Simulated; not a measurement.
# Ni2Ge2Tm, r2SCAN: a self-consistent calculation at fixed positions

Program: an electronic-structure code (development build), plane waves with its own PAW datasets. The cell is a known structure type with other elements put in, at an estimated volume. It was generated, and needn't be a real material.

## Input

Lengths are in Å, energies in eV and positions fractional. Keys for the starting density, mixing and convergence are left out.

```yaml
crystal:
  lattice:
    - [0.0, 3.978007, 0.0]
    - [3.978007, 0.0, 0.0]
    - [1.989004, 1.989004, -4.835809]
  atoms:
    - { symbol: Ni, position: [0.75, 0.25, 0.5] }
    - { symbol: Ni, position: [0.25, 0.75, 0.5] }
    - { symbol: Ge, position: [0.375, 0.375, 0.25] }
    - { symbol: Ge, position: [0.625, 0.625, 0.75] }
    - { symbol: Tm, position: [0.0, 0.0, 0.0] }
kpoints:
  mp_grid: { grid: [5, 5, 4], shift: [0.5, 0.5, 0.5] }
magnetization:
  spin_polarized: false
scf:
  occupations: { method: fermi_dirac }
hamiltonian:
  pseudopotentials: { kind: paw }
  xc: r2scan
basis:
  ecutwfc: 500
```

## Result

- Free energy: -33221.5667 eV per cell, -6644.3133 eV per atom (its zero depends on the PAW datasets)
- Energy extrapolated to zero smearing: -33221.3743 eV per cell
- Valence electrons: 87
- k-points at the start of the run: 50 (the crystal's symmetry wasn't imposed)
- Spin: not polarised

Electrons near each atom are the smooth valence density's integral over a sphere (radii in Å: Ni 1.38, Ge 1.40, Tm 1.40). The spheres may overlap, only waves up to 11 Å⁻¹ are summed, and the values aren't ionic charges.

| Atom | Electrons |
|---|---|
| Ni 1 | 17.92 |
| Ni 2 | 17.92 |
| Ge 3 | 13.43 |
| Ge 4 | 13.43 |
| Tm 5 | 20.91 |

Long-wave Fourier components of the smooth valence density, as its integral over the cell times exp(-iG·r), in electrons:

| h k l | d, Å | Re | Im |
|---|---|---|---|
| 0 0 1 | 4.836 | -12.7 | 0.00 |
| 0 1 1 | 3.679 | 2.27 | 0.00 |
| 1 0 1 | 3.679 | 2.27 | 0.00 |
| 0 1 0 | 3.679 | 2.27 | 0.00 |
| 1 0 0 | 3.679 | 2.27 | 0.00 |
| 1 -1 0 | 2.813 | 7.35 | 0.00 |
| 1 1 1 | 2.813 | 7.35 | 0.00 |
| 0 1 2 | 2.505 | 26.3 | 0.00 |
| 1 0 2 | 2.505 | 26.3 | 0.00 |
| 0 1 -1 | 2.505 | 26.3 | 0.00 |
| 1 0 -1 | 2.505 | 26.3 | 0.00 |
| 1 1 2 | 2.432 | 38.0 | 0.00 |
| 1 -1 1 | 2.432 | 38.0 | 0.00 |
| 1 -1 -1 | 2.432 | 38.0 | 0.00 |

This state isn't known to be the ground state.
